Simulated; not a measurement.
# Sn2Tm, revPBE: a self-consistent calculation at fixed positions

Program: an electronic-structure code (development build), plane waves with its own PAW datasets. The cell is a known structure type with other elements put in, then strained and with its atoms displaced. It was generated, and needn't be a real material.

## Input

Lengths are in Å, energies in eV and positions fractional. Keys for the starting density, mixing and convergence are left out.

```yaml
crystal:
  lattice:
    - [4.168718, 0.016254, 0.039967]
    - [-2.070283, 3.709474, -0.036686]
    - [0.043262, -0.020876, 4.533887]
  atoms:
    - { symbol: Sn, position: [0.366746, 0.65824, 0.512722] }
    - { symbol: Sn, position: [0.617928, 0.301722, 0.477664] }
    - { symbol: Tm, position: [0.007143, 0.038268, 0.935112] }
kpoints:
  mp_grid: { grid: [5, 5, 4], shift: [0.0, 0.0, 0.5] }
magnetization:
  spin_polarized: false
scf:
  occupations: { method: fermi_dirac }
  lower_state_search: "off"
hamiltonian:
  pseudopotentials: { kind: paw }
  xc: revpbe
basis:
  ecutwfc: 420
```

## Result

- Free energy: -24977.6101 eV per cell, -8325.8700 eV per atom (its zero depends on the PAW datasets)
- Energy extrapolated to zero smearing: -24977.4538 eV per cell
- Valence electrons: 51
- k-points at the start of the run: 50
- Spin: not polarised

Electrons near each atom are the smooth valence density's integral over a sphere (radii in Å: Sn 1.40, Tm 1.40). The spheres may overlap, only waves up to 11 Å⁻¹ are summed, and the values aren't ionic charges.

| Atom | Electrons |
|---|---|
| Sn 1 | 12.94 |
| Sn 2 | 12.93 |
| Tm 3 | 20.96 |

Long-wave Fourier components of the smooth valence density, as its integral over the cell times exp(-iG·r), in electrons:

| h k l | d, Å | Re | Im |
|---|---|---|---|
| 0 0 1 | 4.533 | -3.87 | 6.93 |
| 0 1 0 | 3.717 | 8.75 | -5.27 |
| 1 0 0 | 3.648 | 4.04 | -1.44 |
| 1 -1 0 | 3.624 | 10.8 | 3.88 |
| 0 1 -1 | 2.888 | 20.6 | -8.55 |
| 0 1 1 | 2.862 | 20.3 | 3.39 |
| 1 -1 1 | 2.860 | 16.1 | 8.57 |
| 1 0 1 | 2.859 | 26.5 | 6.42 |
| 1 0 -1 | 2.825 | 23.3 | -6.51 |
| 1 -1 -1 | 2.802 | 21.4 | -3.93 |
| 0 0 2 | 2.267 | 20.8 | 10.2 |
| 1 1 0 | 2.138 | 22.5 | -1.65 |
| 1 -2 0 | 2.123 | 22.1 | 2.99 |
| 2 -1 0 | 2.084 | 21.9 | 1.54 |

This state isn't known to be the ground state.
